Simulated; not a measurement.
# PTmS4Zn, PBEsol: a self-consistent calculation at fixed positions

Program: an electronic-structure code (development build), plane waves with its own PAW datasets. The cell is a known structure type with other elements put in, at an estimated volume. It was generated, and needn't be a real material.

## Input

Lengths are in Å, energies in eV and positions fractional. Keys for the starting density, mixing and convergence are left out.

```yaml
crystal:
  lattice:
    - [0.0, 5.869126, 0.0]
    - [5.869126, 0.0, 0.0]
    - [2.934563, 2.934563, -4.558852]
  atoms:
    - { symbol: P, position: [0.75, 0.25, 0.5] }
    - { symbol: Tm, position: [0.5, 0.5, 0.0] }
    - { symbol: S, position: [0.412, 0.9223, 0.7304] }
    - { symbol: S, position: [0.0777, 0.1424, 0.2696] }
    - { symbol: S, position: [0.8576, 0.3473, 0.7304] }
    - { symbol: S, position: [0.6527, 0.588, 0.2696] }
    - { symbol: Zn, position: [0.0, 0.0, 0.0] }
kpoints:
  mp_grid: { grid: [4, 4, 4], shift: [0.0, 0.0, 0.5] }
magnetization:
  spin_polarized: false
scf:
  occupations: { method: fermi_dirac }
  lower_state_search: "off"
hamiltonian:
  pseudopotentials: { kind: paw }
  xc: pbesol
basis:
  ecutwfc: 420
```

## Result

- Free energy: -20359.9662 eV per cell, -2908.5666 eV per atom (its zero depends on the PAW datasets)
- Energy extrapolated to zero smearing: -20359.7886 eV per cell
- Valence electrons: 64
- k-points at the start of the run: 12
- Spin: not polarised

Electrons near each atom are the smooth valence density's integral over a sphere (radii in Å: P 1.39, Tm 1.40, S 1.32, Zn 1.40). The spheres may overlap, only waves up to 11 Å⁻¹ are summed, and the values aren't ionic charges.

| Atom | Electrons |
|---|---|
| P 1 | 5.37 |
| Tm 2 | 21.24 |
| S 3 | 5.54 |
| S 4 | 5.54 |
| S 5 | 5.54 |
| S 6 | 5.54 |
| Zn 7 | 11.26 |

Long-wave Fourier components of the smooth valence density, as its integral over the cell times exp(-iG·r), in electrons:

| h k l | d, Å | Re | Im |
|---|---|---|---|
| 0 1 0 | 4.935 | -8.90 | -5.91 |
| 0 1 1 | 4.935 | -8.90 | 5.91 |
| 1 0 0 | 4.935 | -8.90 | 5.91 |
| 1 0 1 | 4.935 | -8.90 | -5.91 |
| 0 0 1 | 4.559 | 23.9 | 0.00 |
| 1 1 1 | 4.150 | 24.6 | 0.00 |
| 1 -1 0 | 4.150 | 24.6 | 0.00 |
| 1 1 0 | 3.069 | 26.3 | -10.4 |
| 1 1 2 | 3.069 | 26.3 | 10.4 |
| 1 -1 1 | 3.069 | 26.3 | -10.4 |
| 1 -1 -1 | 3.069 | 26.3 | 10.4 |
| 0 2 1 | 2.935 | 16.3 | 0.00 |
| 2 0 1 | 2.935 | 16.3 | 0.00 |
| 0 1 2 | 2.699 | -7.25 | -0.16 |

This state isn't known to be the ground state.
